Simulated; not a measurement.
# BaFe2O5, RPBE +U: a self-consistent calculation at fixed positions

Program: an electronic-structure code (development build), plane waves with its own PAW datasets. The cell is a crystal's, with a point defect. It was generated, and needn't be a real material.

## Input

Lengths are in Å, energies in eV and positions fractional. Keys for the starting density, mixing and convergence are left out.

```yaml
crystal:
  lattice:
    - [4.000884, -0.044374, 0.029108]
    - [-0.044322, 3.768957, -0.023025]
    - [0.056074, -0.044407, 7.714987]
  atoms:
    - { symbol: Ba, position: [0.98828, 0.01331, 0.963549] }
    - { symbol: Fe, position: [0.541733, 0.508674, 0.26299] }
    - { symbol: Fe, position: [0.42824, 0.50636, 0.786781] }
    - { symbol: O, position: [0.503044, 0.527625, 0.975867] }
    - { symbol: O, position: [0.446962, 0.073164, 0.352331] }
    - { symbol: O, position: [0.489209, 0.935863, 0.684752] }
    - { symbol: O, position: [0.98491, 0.422806, 0.316509] }
    - { symbol: O, position: [0.053015, 0.508341, 0.692516] }
kpoints:
  mp_grid: { grid: [5, 5, 3], shift: [0.0, 0.0, 0.5] }
magnetization:
  spin_polarized: false
scf:
  occupations: { method: cold, width: 0.128 }
  lower_state_search: "off"
hamiltonian:
  pseudopotentials: { kind: paw }
  xc: rpbe
  hubbard:
    projectors: all-electron-ortho-atomic
    sites: [{ species: Fe, l: d, u_eff: 1.79 }]
basis:
  ecutwfc: 420
```

## Result

- Free energy: -17763.8255 eV per cell, -2220.4782 eV per atom (its zero depends on the PAW datasets)
- Energy extrapolated to zero smearing: -17763.8216 eV per cell
- Valence electrons: 72
- k-points at the start of the run: 38
- Spin: not polarised

Electrons near each atom are the smooth valence density's integral over a sphere (radii in Å: Ba 1.40, Fe 1.40, O 0.95). The spheres may overlap, only waves up to 11 Å⁻¹ are summed, and the values aren't ionic charges.

| Atom | Electrons |
|---|---|
| Ba 1 | 7.47 |
| Fe 2 | 15.88 |
| Fe 3 | 18.31 |
| O 4 | 6.00 |
| O 5 | 5.43 |
| O 6 | 5.49 |
| O 7 | 5.44 |
| O 8 | 5.58 |

Eigenvalues of the Hubbard occupation matrices (for one spin):

- Fe 2 3d: 0.35 0.46 0.61 0.88 0.93
- Fe 3 3d: 0.43 0.51 0.61 0.80 0.89

Long-wave Fourier components of the smooth valence density, as its integral over the cell times exp(-iG·r), in electrons:

| h k l | d, Å | Re | Im |
|---|---|---|---|
| 0 0 1 | 7.714 | 5.56 | 3.21 |
| 1 0 0 | 4.000 | -23.7 | -4.97 |
| 0 0 2 | 3.857 | -26.6 | 13.0 |
| 0 1 0 | 3.768 | -25.4 | -0.68 |
| 1 0 1 | 3.572 | 8.26 | 0.81 |
| 1 0 -1 | 3.530 | -10.3 | -0.09 |
| 0 1 -1 | 3.401 | 2.20 | 1.27 |
| 0 1 1 | 3.370 | -8.95 | 2.39 |
| 1 0 2 | 2.796 | 17.5 | -3.26 |
| 1 -1 0 | 2.774 | 12.4 | 5.12 |
| 1 0 -2 | 2.757 | 14.2 | 9.30 |
| 1 1 0 | 2.712 | 11.8 | -1.91 |
| 0 1 -2 | 2.711 | 16.5 | 5.80 |
| 0 1 2 | 2.680 | 24.3 | -5.66 |

This state isn't known to be the ground state.
